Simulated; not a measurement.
# Zn2CO6, a composed functional: a self-consistent calculation at fixed positions

Program: an electronic-structure code (development build), plane waves with its own PAW datasets. The cell is a crystal's, with a point defect. It was generated, and needn't be a real material.

## Input

Lengths are in Å, energies in eV and positions fractional. Keys for the starting density, mixing and convergence are left out.

```yaml
crystal:
  lattice:
    - [4.629571, 0.015588, 0.165044]
    - [-2.301286, 4.045094, -0.079727]
    - [-2.132631, 1.346642, 5.150995]
  atoms:
    - { symbol: Zn, position: [0.005582, 0.020245, 0.001627] }
    - { symbol: Zn, position: [0.510898, 0.454863, 0.496545] }
    - { symbol: C, position: [0.761686, 0.239966, 0.254003] }
    - { symbol: O, position: [0.566749, 0.737086, 0.760789] }
    - { symbol: O, position: [0.23327, 0.047154, 0.731776] }
    - { symbol: O, position: [0.983465, 0.492294, 0.728993] }
    - { symbol: O, position: [0.460719, 0.248869, 0.264468] }
    - { symbol: O, position: [0.79732, 0.994979, 0.256893] }
    - { symbol: O, position: [0.028498, 0.520731, 0.264719] }
kpoints:
  mp_grid: { grid: [5, 5, 4], shift: [0.5, 0.5, 0.5] }
magnetization:
  spin_polarized: false
scf:
  occupations: { method: fermi_dirac }
  lower_state_search: "off"
hamiltonian:
  pseudopotentials: { kind: paw }
  xc:
    exchange: { pbe: { weight: 1.0, kappa: 0.883, mu: 0.1802 } }
    correlation: pbe
total_charge: 1
basis:
  ecutwfc: 420
```

## Result

- Free energy: -10233.7883 eV per cell, -1137.0876 eV per atom (its zero depends on the PAW datasets)
- Energy extrapolated to zero smearing: -10233.6424 eV per cell
- Valence electrons: 63
- k-points at the start of the run: 50
- Spin: not polarised

Electrons near each atom are the smooth valence density's integral over a sphere (radii in Å: Zn 1.40, C 1.06, O 0.95). The spheres may overlap, only waves up to 11 Å⁻¹ are summed, and the values aren't ionic charges.

| Atom | Electrons |
|---|---|
| Zn 1 | 11.25 |
| Zn 2 | 11.59 |
| C 3 | 5.68 |
| O 4 | 5.19 |
| O 5 | 5.25 |
| O 6 | 5.19 |
| O 7 | 5.75 |
| O 8 | 5.98 |
| O 9 | 5.82 |

Long-wave Fourier components of the smooth valence density, as its integral over the cell times exp(-iG·r), in electrons:

| h k l | d, Å | Re | Im |
|---|---|---|---|
| 0 0 1 | 5.223 | -2.26 | -3.57 |
| 1 0 0 | 3.958 | 2.67 | 3.08 |
| 0 1 0 | 3.923 | -0.05 | -7.27 |
| 1 -1 -1 | 3.824 | 0.59 | 1.39 |
| 1 -1 0 | 3.654 | 12.5 | -2.34 |
| 0 1 1 | 3.601 | 8.34 | 1.65 |
| 1 0 -1 | 3.495 | 9.66 | 0.32 |
| 1 0 1 | 2.897 | 21.5 | -1.00 |
| 0 1 -1 | 2.815 | 23.9 | 2.63 |
| 1 -1 -2 | 2.720 | 19.9 | -2.60 |
| 0 0 2 | 2.611 | -9.14 | 0.72 |
| 1 -1 1 | 2.542 | 1.83 | 6.82 |
| 0 1 2 | 2.480 | 0.37 | -1.35 |
| 1 0 -2 | 2.403 | -0.76 | 0.10 |

This state isn't known to be the ground state.
